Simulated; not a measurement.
# Cs2InPdCl6, PBE: a self-consistent calculation at fixed positions

Program: an electronic-structure code (development build), plane waves with its own PAW datasets. The cell is a known structure type with other elements put in, then strained and with its atoms displaced. It was generated, and needn't be a real material.

## Input

Lengths are in Å, energies in eV and positions fractional. Keys for the starting density, mixing and convergence are left out.

```yaml
crystal:
  lattice:
    - [-0.087078, 5.255336, 5.148717]
    - [5.107252, 0.096936, 4.964703]
    - [5.175934, 5.140004, 0.028254]
  atoms:
    - { symbol: Cs, position: [0.248678, 0.25427, 0.241144] }
    - { symbol: Cs, position: [0.748008, 0.762719, 0.746043] }
    - { symbol: In, position: [0.030894, 0.990675, 0.004419] }
    - { symbol: Pd, position: [0.518947, 0.480063, 0.515172] }
    - { symbol: Cl, position: [0.741337, 0.239025, 0.259939] }
    - { symbol: Cl, position: [0.240121, 0.762217, 0.208122] }
    - { symbol: Cl, position: [0.215016, 0.802298, 0.728699] }
    - { symbol: Cl, position: [0.746762, 0.213197, 0.782455] }
    - { symbol: Cl, position: [0.229757, 0.228972, 0.768942] }
    - { symbol: Cl, position: [0.765368, 0.770779, 0.248432] }
kpoints:
  mp_grid: { grid: [3, 3, 3], shift: [0.0, 0.0, 0.0] }
magnetization:
  spin_polarized: false
scf:
  occupations: { method: fermi_dirac }
  lower_state_search: "off"
hamiltonian:
  pseudopotentials: { kind: paw }
  xc: pbe
basis:
  ecutwfc: 420
```

## Result

- Free energy: -30400.0478 eV per cell, -3040.0048 eV per atom (its zero depends on the PAW datasets)
- Energy extrapolated to zero smearing: -30399.9796 eV per cell
- Valence electrons: 91
- k-points at the start of the run: 14
- Spin: not polarised

Electrons near each atom are the smooth valence density's integral over a sphere (radii in Å: Cs 1.40, In 1.40, Pd 1.40, Cl 1.28). The spheres may overlap, only waves up to 11 Å⁻¹ are summed, and the values aren't ionic charges.

| Atom | Electrons |
|---|---|
| Cs 1 | 6.69 |
| Cs 2 | 6.69 |
| In 3 | 11.92 |
| Pd 4 | 16.94 |
| Cl 5 | 6.23 |
| Cl 6 | 6.41 |
| Cl 7 | 6.26 |
| Cl 8 | 6.24 |
| Cl 9 | 6.36 |
| Cl 10 | 6.25 |

Long-wave Fourier components of the smooth valence density, as its integral over the cell times exp(-iG·r), in electrons:

| h k l | d, Å | Re | Im |
|---|---|---|---|
| 1 0 0 | 6.067 | -2.59 | 0.06 |
| 1 1 1 | 5.931 | -2.13 | -0.15 |
| 0 0 1 | 5.886 | -2.42 | 1.23 |
| 0 1 0 | 5.780 | 1.08 | -1.54 |
| 0 1 1 | 5.183 | 24.9 | 2.58 |
| 1 0 1 | 5.146 | 24.4 | -5.45 |
| 1 1 0 | 5.038 | 24.8 | 0.42 |
| 2 1 1 | 3.677 | 21.0 | -5.64 |
| 1 0 -1 | 3.669 | 21.2 | -3.45 |
| 1 -1 0 | 3.657 | 21.4 | -6.72 |
| 1 1 2 | 3.647 | 21.4 | -6.79 |
| 1 2 1 | 3.559 | 21.2 | 2.11 |
| 0 1 -1 | 3.527 | 20.7 | 0.65 |
| 1 -1 -1 | 3.157 | -5.49 | -0.26 |

This state isn't known to be the ground state.
